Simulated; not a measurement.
# AlGe2Li2, PBE: a self-consistent calculation at fixed positions

Program: an electronic-structure code (development build), plane waves with its own PAW datasets. The system is an isolated atom, molecule or cluster in a periodic box.

## Input

Lengths are in Å, energies in eV and positions fractional. Keys for the starting density, mixing and convergence are left out.

```yaml
crystal:
  lattice:
    - [10.556485, 0.0, 0.0]
    - [0.0, 10.758599, 0.0]
    - [0.0, 0.0, 12.458936]
  atoms:
    - { symbol: Al, position: [0.585743701, 0.604021105, 0.442591899] }
    - { symbol: Ge, position: [0.610695066, 0.381991337, 0.508815202] }
    - { symbol: Li, position: [0.413857625, 0.398189978, 0.39913991] }
    - { symbol: Li, position: [0.585348887, 0.506942424, 0.670141037] }
    - { symbol: Ge, position: [0.389304934, 0.618008663, 0.329858963] }
kpoints:
  mp_grid: { grid: [1, 1, 1], shift: [0.0, 0.0, 0.0] }
magnetization:
  spin_polarized: false
scf:
  occupations: { method: gaussian, width: 0.1283 }
  lower_state_search: "off"
hamiltonian:
  pseudopotentials: { kind: paw }
  xc: pbe
basis:
  ecutwfc: 420
```

## Result

- Free energy: -9531.3840 eV per cell, -1906.2768 eV per atom (its zero depends on the PAW datasets)
- Energy extrapolated to zero smearing: -9531.3360 eV per cell
- Valence electrons: 37
- k-points at the start of the run: 1
- Spin: not polarised

Electrons near each atom are the smooth valence density's integral over a sphere (radii in Å: Al 1.40, Ge 1.40, Li 1.40). The spheres may overlap, only waves up to 11 Å⁻¹ are summed, and the values aren't ionic charges.

| Atom | Electrons |
|---|---|
| Al 1 | 1.89 |
| Ge 2 | 12.70 |
| Li 3 | 2.60 |
| Li 4 | 2.43 |
| Ge 5 | 12.59 |

Long-wave Fourier components of the smooth valence density, as its integral over the cell times exp(-iG·r), in electrons:

| h k l | d, Å | Re | Im |
|---|---|---|---|
| 0 0 1 | 12.459 | -26.6 | -11.6 |
| 0 1 0 | 10.759 | -27.0 | 0.10 |
| 1 0 0 | 10.556 | -27.7 | 1.40 |
| 0 1 1 | 8.143 | 27.3 | 12.2 |
| 0 1 -1 | 8.143 | 11.3 | -3.37 |
| 1 0 1 | 8.054 | 10.7 | 3.33 |
| 1 0 -1 | 8.054 | 29.2 | -13.7 |
| 1 1 0 | 7.535 | 30.3 | -1.13 |
| 1 -1 0 | 7.535 | 10.3 | -1.27 |
| 1 1 1 | 6.448 | -20.5 | -9.26 |
| 1 1 -1 | 6.448 | -22.7 | 10.0 |
| 1 -1 1 | 6.448 | 5.29 | 5.42 |
| 1 -1 -1 | 6.448 | -20.2 | 8.94 |
| 0 0 2 | 6.229 | 7.03 | 10.7 |

This state isn't known to be the ground state.
